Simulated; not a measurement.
# I2As2Li2, PBE: a self-consistent calculation at fixed positions

Program: an electronic-structure code (development build), plane waves with its own PAW datasets. The cell is disordered. It was generated, and needn't be a real material.

## Input

Lengths are in Å, energies in eV and positions fractional. Keys for the starting density, mixing and convergence are left out.

```yaml
crystal:
  lattice:
    - [5.319981, -0.969363, -0.237311]
    - [0.367612, 5.792993, -0.034002]
    - [-0.214879, -0.558425, 6.225979]
  atoms:
    - { symbol: I, position: [0.574264, 0.734252, 0.799181] }
    - { symbol: I, position: [0.404749, 0.127229, 0.482242] }
    - { symbol: As, position: [0.026782, 0.456721, 0.697358] }
    - { symbol: As, position: [0.6056, 0.659259, 0.292757] }
    - { symbol: Li, position: [0.381393, 0.21892, 0.984026] }
    - { symbol: Li, position: [0.900551, 0.229353, 0.227351] }
kpoints:
  mp_grid: { grid: [4, 3, 3], shift: [0.5, 0.0, 0.0] }
magnetization:
  spin_polarized: false
scf:
  occupations: { method: fermi_dirac }
  lower_state_search: "off"
hamiltonian:
  pseudopotentials: { kind: paw }
  xc: pbe
basis:
  ecutwfc: 420
```

## Result

- Free energy: -25146.0387 eV per cell, -4191.0065 eV per atom (its zero depends on the PAW datasets)
- Energy extrapolated to zero smearing: -25145.9518 eV per cell
- Valence electrons: 70
- k-points at the start of the run: 18
- Spin: not polarised

Electrons near each atom are the smooth valence density's integral over a sphere (radii in Å: I 1.40, As 1.40, Li 1.40). The spheres may overlap, only waves up to 11 Å⁻¹ are summed, and the values aren't ionic charges.

| Atom | Electrons |
|---|---|
| I 1 | 14.98 |
| I 2 | 15.02 |
| As 3 | 13.57 |
| As 4 | 13.59 |
| Li 5 | 2.32 |
| Li 6 | 2.29 |

Long-wave Fourier components of the smooth valence density, as its integral over the cell times exp(-iG·r), in electrons:

| h k l | d, Å | Re | Im |
|---|---|---|---|
| 0 0 1 | 6.208 | -15.4 | 9.92 |
| 0 1 0 | 5.733 | -10.5 | 6.92 |
| 1 0 0 | 5.362 | -21.4 | 3.95 |
| 0 1 -1 | 4.452 | -1.32 | 16.4 |
| 1 0 -1 | 4.214 | 0.21 | -2.47 |
| 1 -1 0 | 4.181 | 5.12 | 7.24 |
| 0 1 1 | 4.007 | -5.29 | 1.94 |
| 1 0 1 | 3.918 | 8.14 | 14.7 |
| 1 1 0 | 3.696 | -28.3 | -21.1 |
| 1 -1 1 | 3.499 | -4.40 | -2.02 |
| 1 -1 -1 | 3.437 | 14.6 | 22.3 |
| 1 1 -1 | 3.355 | 12.5 | 11.8 |
| 0 0 2 | 3.104 | -15.2 | 7.34 |
| 1 1 1 | 3.022 | 10.2 | -13.3 |

This state isn't known to be the ground state.
